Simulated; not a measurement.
# O4S, PBE: a self-consistent calculation at fixed positions

Program: an electronic-structure code (development build), plane waves with its own PAW datasets. The cell is strained, with displaced atoms. It was generated, and needn't be a real material.

## Input

Lengths are in Å, energies in eV and positions fractional. Keys for the starting density, mixing and convergence are left out.

```yaml
crystal:
  lattice:
    - [0.023564, 3.494989, 3.458605]
    - [3.44182, 0.005836, 3.476332]
    - [3.429219, 3.500116, 0.018437]
  atoms:
    - { symbol: O, position: [0.117754, 0.095777, 0.160268] }
    - { symbol: O, position: [0.651532, 0.139343, 0.115395] }
    - { symbol: O, position: [0.117173, 0.104176, 0.639633] }
    - { symbol: O, position: [0.104155, 0.61427, 0.170427] }
    - { symbol: S, position: [0.000593, 0.963195, 0.034006] }
kpoints:
  mp_grid: { grid: [5, 5, 5], shift: [0.5, 0.0, 0.0] }
magnetization:
  spin_polarized: false
scf:
  occupations: { method: fermi_dirac }
  lower_state_search: "off"
hamiltonian:
  pseudopotentials: { kind: paw }
  xc: pbe
basis:
  ecutwfc: 420
```

## Result

- Free energy: -3163.4919 eV per cell, -632.6984 eV per atom (its zero depends on the PAW datasets)
- Energy extrapolated to zero smearing: -3163.3924 eV per cell
- Valence electrons: 30
- k-points at the start of the run: 63
- Spin: not polarised

Electrons near each atom are the smooth valence density's integral over a sphere (radii in Å: O 0.95, S 1.32). The spheres may overlap, only waves up to 11 Å⁻¹ are summed, and the values aren't ionic charges.

| Atom | Electrons |
|---|---|
| O 1 | 5.69 |
| O 2 | 5.87 |
| O 3 | 5.59 |
| O 4 | 5.91 |
| S 5 | 10.34 |

Long-wave Fourier components of the smooth valence density, as its integral over the cell times exp(-iG·r), in electrons:

| h k l | d, Å | Re | Im |
|---|---|---|---|
| 1 1 1 | 4.012 | 11.1 | 6.39 |
| 0 1 0 | 4.003 | 10.7 | -5.72 |
| 0 0 1 | 3.983 | 8.90 | -8.90 |
| 1 0 0 | 3.975 | 11.8 | -5.75 |
| 1 0 1 | 3.495 | 1.94 | -0.55 |
| 1 1 0 | 3.458 | 4.95 | 0.69 |
| 0 1 1 | 3.424 | 3.34 | -0.09 |
| 2 1 1 | 2.458 | 1.76 | 1.84 |
| 0 1 -1 | 2.458 | 1.32 | -0.55 |
| 1 1 2 | 2.450 | 1.38 | -1.38 |
| 1 2 1 | 2.446 | 1.21 | -0.50 |
| 1 -1 0 | 2.442 | 1.32 | -1.14 |
| 1 0 -1 | 2.420 | 1.15 | 3.11 |
| 2 1 2 | 2.105 | -2.97 | 4.64 |

This state isn't known to be the ground state.
